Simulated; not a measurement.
# Co2ClBr3, r2SCAN: a self-consistent calculation at fixed positions

Program: an electronic-structure code (development build), plane waves with its own PAW datasets. The cell is a crystal's, with a point defect. It was generated, and needn't be a real material.

## Input

Lengths are in Å, energies in eV and positions fractional. Keys for the starting density, mixing and convergence are left out.

```yaml
crystal:
  lattice:
    - [5.629919, 3.278864, 0.109307]
    - [-1.840121, 3.215611, -0.027743]
    - [2.008293, 3.259695, 6.216212]
  atoms:
    - { symbol: Co, position: [0.989458, 0.987836, 0.99945] }
    - { symbol: Co, position: [0.502913, 0.457791, 0.005762] }
    - { symbol: Cl, position: [0.01674, 0.348182, 0.271299] }
    - { symbol: Br, position: [0.555847, 0.844443, 0.234746] }
    - { symbol: Br, position: [0.479772, 0.145918, 0.732222] }
    - { symbol: Br, position: [0.961649, 0.635923, 0.753148] }
kpoints:
  mp_grid: { grid: [3, 5, 3], shift: [0.5, 0.5, 0.0] }
magnetization:
  spin_polarized: false
scf:
  occupations: { method: fermi_dirac }
  lower_state_search: "off"
hamiltonian:
  pseudopotentials: { kind: paw }
  xc: r2scan
basis:
  ecutwfc: 500
```

## Result

- Free energy: -19725.6473 eV per cell, -3287.6079 eV per atom (its zero depends on the PAW datasets)
- Energy extrapolated to zero smearing: -19725.4653 eV per cell
- Valence electrons: 62
- k-points at the start of the run: 23
- Spin: not polarised

Electrons near each atom are the smooth valence density's integral over a sphere (radii in Å: Co 1.39, Cl 1.28, Br 1.40). The spheres may overlap, only waves up to 11 Å⁻¹ are summed, and the values aren't ionic charges.

| Atom | Electrons |
|---|---|
| Co 1 | 16.02 |
| Co 2 | 16.02 |
| Cl 3 | 6.10 |
| Br 4 | 6.08 |
| Br 5 | 6.00 |
| Br 6 | 6.05 |

Long-wave Fourier components of the smooth valence density, as its integral over the cell times exp(-iG·r), in electrons:

| h k l | d, Å | Re | Im |
|---|---|---|---|
| 0 0 1 | 6.172 | 30.3 | -0.75 |
| 1 0 1 | 5.842 | 0.07 | 1.53 |
| 1 0 0 | 5.681 | 0.52 | 3.18 |
| 0 1 0 | 3.563 | -0.16 | -3.10 |
| 0 1 1 | 3.534 | 0.24 | -0.63 |
| 1 0 2 | 3.533 | -0.48 | 3.80 |
| 1 0 -1 | 3.427 | -0.84 | 1.77 |
| 2 0 1 | 3.256 | 20.0 | 0.45 |
| 1 1 1 | 3.231 | 16.9 | 4.83 |
| 1 -1 0 | 3.209 | 19.6 | -2.92 |
| 0 0 2 | 3.086 | 13.0 | -0.93 |
| 2 0 2 | 2.921 | 14.3 | 0.88 |
| 1 -1 1 | 2.882 | 34.0 | -4.15 |
| 1 1 2 | 2.867 | 32.8 | 4.68 |

This state isn't known to be the ground state.
